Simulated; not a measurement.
# S2Mo2, r2SCAN: a self-consistent calculation at fixed positions

Program: an electronic-structure code (development build), plane waves with its own PAW datasets. The cell is a known structure type with other elements put in, at an estimated volume. It was generated, and needn't be a real material.

## Input

Lengths are in Å, energies in eV and positions fractional. Keys for the starting density, mixing and convergence are left out.

```yaml
crystal:
  lattice:
    - [1.73463241, 3.00447098, 0.0]
    - [-1.73463241, 3.00447098, 0.0]
    - [0.0, 0.0, 5.8176899]
  atoms:
    - { symbol: S, position: [0.0, 0.0, 0.0] }
    - { symbol: S, position: [0.0, 0.0, 0.5] }
    - { symbol: Mo, position: [0.3333, 0.3334, 0.25] }
    - { symbol: Mo, position: [0.6666, 0.6667, 0.75] }
kpoints:
  mp_grid: { grid: [6, 6, 3], shift: [0.0, 0.0, 0.5] }
magnetization:
  spin_polarized: false
scf:
  occupations: { method: fermi_dirac }
  lower_state_search: "off"
hamiltonian:
  pseudopotentials: { kind: paw }
  xc: r2scan
basis:
  ecutwfc: 500
```

## Result

- Free energy: -11746.3808 eV per cell, -2936.5952 eV per atom (its zero depends on the PAW datasets)
- Energy extrapolated to zero smearing: -11746.3032 eV per cell
- Valence electrons: 40
- k-points at the start of the run: 26
- Spin: not polarised

Electrons near each atom are the smooth valence density's integral over a sphere (radii in Å: S 1.32, Mo 1.40). The spheres may overlap, only waves up to 11 Å⁻¹ are summed, and the values aren't ionic charges.

| Atom | Electrons |
|---|---|
| S 1 | 5.84 |
| S 2 | 5.84 |
| Mo 3 | 12.79 |
| Mo 4 | 12.79 |

Long-wave Fourier components of the smooth valence density, as its integral over the cell times exp(-iG·r), in electrons:

| h k l | d, Å | Re | Im |
|---|---|---|---|
| 0 1 0 | 3.005 | -2.49 | 0.00 |
| 1 0 0 | 3.005 | -2.49 | 0.00 |
| 1 1 0 | 3.005 | -2.49 | 0.00 |
| 0 0 2 | 2.909 | -10.1 | 0.00 |
| 0 1 1 | 2.670 | -11.7 | 0.00 |
| 0 1 -1 | 2.670 | 11.7 | 0.00 |
| 1 0 1 | 2.670 | -11.7 | 0.00 |
| 1 0 -1 | 2.670 | 11.7 | 0.00 |
| 1 1 1 | 2.670 | 11.7 | 0.00 |
| 1 1 -1 | 2.670 | -11.7 | 0.00 |
| 0 1 2 | 2.090 | 6.68 | 0.00 |
| 0 1 -2 | 2.090 | 6.68 | 0.00 |
| 1 0 2 | 2.090 | 6.68 | 0.00 |
| 1 0 -2 | 2.090 | 6.68 | 0.00 |

This state isn't known to be the ground state.
